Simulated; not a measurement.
# La3Mg3Au3, PBE: a self-consistent calculation at fixed positions

Program: an electronic-structure code (development build), plane waves with its own PAW datasets. The cell is strained, with displaced atoms. It was generated, and needn't be a real material.

## Input

Lengths are in Å, energies in eV and positions fractional. Keys for the starting density, mixing and convergence are left out.

```yaml
crystal:
  lattice:
    - [7.851373, -0.232875, 0.171025]
    - [-4.127362, 6.905361, -0.224018]
    - [0.093318, -0.087266, 4.299131]
  atoms:
    - { symbol: La, position: [0.581418, 0.006428, 0.99825] }
    - { symbol: La, position: [0.414258, 0.421843, 0.996715] }
    - { symbol: La, position: [0.001265, 0.580558, 0.01082] }
    - { symbol: Mg, position: [0.234246, 0.999826, 0.497041] }
    - { symbol: Mg, position: [0.75896, 0.755435, 0.48564] }
    - { symbol: Mg, position: [0.000112, 0.233706, 0.483638] }
    - { symbol: Au, position: [0.335493, 0.663741, 0.49899] }
    - { symbol: Au, position: [0.662707, 0.328997, 0.50217] }
    - { symbol: Au, position: [0.003104, 0.008643, 0.000456] }
kpoints:
  mp_grid: { grid: [3, 3, 4], shift: [0.0, 0.5, 0.5] }
magnetization:
  spin_polarized: false
scf:
  occupations: { method: fermi_dirac }
  lower_state_search: "off"
hamiltonian:
  pseudopotentials: { kind: paw }
  xc: pbe
basis:
  ecutwfc: 420
```

## Result

- Free energy: -63975.6059 eV per cell, -7108.4007 eV per atom (its zero depends on the PAW datasets)
- Energy extrapolated to zero smearing: -63975.4763 eV per cell
- Valence electrons: 120
- k-points at the start of the run: 18
- Spin: not polarised

Electrons near each atom are the smooth valence density's integral over a sphere (radii in Å: La 1.40, Mg 1.40, Au 1.40). The spheres may overlap, only waves up to 11 Å⁻¹ are summed, and the values aren't ionic charges.

| Atom | Electrons |
|---|---|
| La 1 | 8.20 |
| La 2 | 8.21 |
| La 3 | 8.19 |
| Mg 4 | 8.97 |
| Mg 5 | 8.96 |
| Mg 6 | 8.99 |
| Au 7 | 17.89 |
| Au 8 | 17.89 |
| Au 9 | 17.89 |

Long-wave Fourier components of the smooth valence density, as its integral over the cell times exp(-iG·r), in electrons:

| h k l | d, Å | Re | Im |
|---|---|---|---|
| 1 -1 0 | 6.961 | 4.65 | 0.90 |
| 0 1 0 | 6.776 | 3.88 | -1.51 |
| 1 0 0 | 6.619 | 3.63 | -0.68 |
| 0 0 1 | 4.294 | -20.2 | -1.91 |
| 1 -2 0 | 4.016 | 28.5 | -4.14 |
| 2 -1 0 | 3.918 | 29.5 | 3.37 |
| 1 1 0 | 3.819 | 28.9 | -4.63 |
| 1 -1 1 | 3.751 | 14.5 | 0.10 |
| 0 1 -1 | 3.692 | 14.1 | -0.59 |
| 1 0 1 | 3.629 | 15.2 | -1.77 |
| 1 0 -1 | 3.576 | 14.4 | 1.08 |
| 0 1 1 | 3.565 | 14.5 | -0.70 |
| 1 -1 -1 | 3.565 | 12.8 | 1.11 |
| 2 -2 0 | 3.480 | 2.65 | 1.77 |

This state isn't known to be the ground state.
